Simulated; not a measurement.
# SrGaHRu, LDA with spin-orbit coupling: a self-consistent calculation at fixed positions

Program: an electronic-structure code (development build), plane waves with its own PAW datasets. The cell is a known structure type with other elements put in, then strained and with its atoms displaced. It was generated, and needn't be a real material.

## Input

Lengths are in Å, energies in eV and positions fractional. Keys for the starting density, mixing and convergence are left out.

```yaml
crystal:
  lattice:
    - [2.105462, 3.678304, 0.003025]
    - [-2.111988, 3.682072, -0.045388]
    - [0.057827, -0.029215, 4.918798]
  atoms:
    - { symbol: Sr, position: [0.011741, 0.998034, 0.995319] }
    - { symbol: Ga, position: [0.667471, 0.676318, 0.542891] }
    - { symbol: H, position: [0.648407, 0.670645, 0.889094] }
    - { symbol: Ru, position: [0.315117, 0.352674, 0.443965], spin: 2, spin_axis: [0.01176, -0.00594, 0.99991] }
kpoints:
  mp_grid: { grid: [5, 5, 4], shift: [0.5, 0.0, 0.0] }
magnetization:
  noncollinear: true
  spin_orbit: true
scf:
  occupations: { method: fermi_dirac }
hamiltonian:
  pseudopotentials: { kind: paw_fr }
  xc: lda
basis:
  ecutwfc: 420
```

## Result

- Free energy: -12926.8489 eV per cell, -3231.7122 eV per atom (its zero depends on the PAW datasets)
- Energy extrapolated to zero smearing: -12926.7798 eV per cell
- Valence electrons: 40
- k-points at the start of the run: 100
- Spin: spinor wavefunctions
- Total spin moment of the cell: about (0.0, 0.0, 0.1) μB

Electrons near each atom are the smooth valence density's integral over a sphere (radii in Å: Sr 1.40, Ga 1.40, H 0.66, Ru 1.40). The spheres may overlap, only waves up to 11 Å⁻¹ are summed, and the values aren't ionic charges. The spin moments are the program's own, under a smooth weight round each atom that overlaps its neighbours', so an atom can show some of a neighbour's spin and they needn't add up to the total.

| Atom | Electrons | Spin moment (x, y, z), μB |
|---|---|---|
| Sr 1 | 8.05 | 0.00, 0.00, 0.00 |
| Ga 2 | 12.40 | 0.00, 0.00, 0.00 |
| H 3 | 0.66 | 0.00, 0.00, 0.00 |
| Ru 4 | 15.08 | 0.00, 0.00, 0.05 |

Long-wave Fourier components of the smooth valence density, as its integral over the cell times exp(-iG·r), in electrons:

| h k l | d, Å | Re | Im |
|---|---|---|---|
| 0 0 1 | 4.918 | -15.3 | -0.79 |
| 1 1 0 | 3.680 | -5.85 | 0.45 |
| 0 1 0 | 3.661 | -6.00 | 0.69 |
| 1 0 0 | 3.656 | -4.26 | -1.48 |
| 0 1 -1 | 2.974 | 18.8 | -0.92 |
| 1 1 -1 | 2.963 | 8.33 | -1.60 |
| 1 0 1 | 2.954 | 6.61 | 0.76 |
| 1 1 1 | 2.930 | 18.6 | -1.06 |
| 1 0 -1 | 2.914 | 17.2 | 0.74 |
| 0 1 1 | 2.901 | 8.23 | 0.67 |
| 0 0 2 | 2.459 | 16.5 | 1.66 |
| 1 2 0 | 2.122 | 16.7 | -1.83 |
| 2 1 0 | 2.119 | 16.6 | -0.08 |
| 1 -1 0 | 2.108 | 16.4 | 1.73 |

This state isn't known to be the ground state.
